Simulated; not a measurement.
# As4Nd2Co4, r2SCAN +U: a self-consistent calculation at fixed positions

Program: an electronic-structure code (development build), plane waves with its own PAW datasets. The cell is a known structure type with other elements put in, at an estimated volume. It was generated, and needn't be a real material.

## Input

Lengths are in Å, energies in eV and positions fractional. Keys for the starting density, mixing and convergence are left out.

```yaml
crystal:
  lattice:
    - [4.07542991, 0.0, 0.0]
    - [0.0, 4.07542991, 0.0]
    - [0.0, 0.0, 9.92926501]
  atoms:
    - { symbol: As, position: [0.75, 0.25, 0.5] }
    - { symbol: As, position: [0.25, 0.75, 0.5] }
    - { symbol: As, position: [0.25, 0.25, 0.8764] }
    - { symbol: As, position: [0.75, 0.75, 0.1236] }
    - { symbol: Nd, position: [0.25, 0.25, 0.2423], spin: 3.0 }
    - { symbol: Nd, position: [0.75, 0.75, 0.7577], spin: 3.0 }
    - { symbol: Co, position: [0.75, 0.25, 0.0], spin: 3.0 }
    - { symbol: Co, position: [0.25, 0.75, 0.0], spin: 3.0 }
    - { symbol: Co, position: [0.25, 0.25, 0.6261], spin: 3.0 }
    - { symbol: Co, position: [0.75, 0.75, 0.3739], spin: 3.0 }
kpoints:
  mp_grid: { grid: [5, 5, 2], shift: [0.0, 0.0, 0.0] }
magnetization:
  spin_polarized: true
scf:
  occupations: { method: fermi_dirac, width: 0.1118 }
  lower_state_search: full
hamiltonian:
  pseudopotentials: { kind: paw }
  xc: r2scan
  hubbard:
    projectors: all-electron-ortho-atomic
    sites:
      - { species: Co, l: d, u_eff: 1.37 }
      - { species: Nd, l: f, u_eff: 6.55 }
basis:
  ecutwfc: 500
```

## Result

- Free energy: -54677.1699 eV per cell, -5467.7170 eV per atom (its zero depends on the PAW datasets)
- Energy extrapolated to zero smearing: -54677.1047 eV per cell
- Valence electrons: 156
- k-points at the start of the run: 26 (the crystal's symmetry wasn't imposed)
- Spin: collinear
- Total spin moment of the cell: about 2.7 μB

Electrons near each atom are the smooth valence density's integral over a sphere (radii in Å: As 1.40, Nd 1.40, Co 1.39). The spheres may overlap, only waves up to 11 Å⁻¹ are summed, and the values aren't ionic charges. The spin moments are the program's own, from other spheres that don't overlap.

| Atom | Electrons | Spin moment, μB |
|---|---|---|
| As 1 | 14.42 | -0.01 |
| As 2 | 14.42 | -0.01 |
| As 3 | 14.52 | 0.02 |
| As 4 | 14.52 | 0.01 |
| Nd 5 | 11.52 | 3.05 |
| Nd 6 | 11.53 | -3.11 |
| Co 7 | 16.93 | 1.49 |
| Co 8 | 16.93 | 1.49 |
| Co 9 | 17.01 | 1.44 |
| Co 10 | 17.01 | -1.43 |

Long-wave Fourier components of the smooth valence density, as the integral over the cell of the density times exp(-iG·r), in electrons:

| h k l | d, Å | Re | Im |
|---|---|---|---|
| 0 0 1 | 9.929 | 2.86 | 0.00 |
| 0 0 2 | 4.965 | 35.4 | 0.01 |
| 0 1 1 | 3.770 | 19.4 | 0.00 |
| 0 1 -1 | 3.770 | -19.5 | 0.00 |
| 1 0 1 | 3.770 | 19.5 | 0.00 |
| 1 0 -1 | 3.770 | -19.4 | 0.00 |
| 0 0 3 | 3.310 | 7.36 | 0.00 |
| 0 1 2 | 3.150 | -6.49 | -0.01 |
| 0 1 -2 | 3.150 | 6.48 | 0.00 |
| 1 0 2 | 3.150 | -6.48 | 0.00 |
| 1 0 -2 | 3.150 | 6.49 | -0.01 |
| 1 1 0 | 2.882 | -12.2 | 0.00 |
| 1 -1 0 | 2.882 | 12.1 | -0.01 |
| 1 1 1 | 2.768 | 7.89 | 0.00 |

This state isn't known to be the ground state. An open f shell has many self-consistent states, and a run often ends in a higher one.
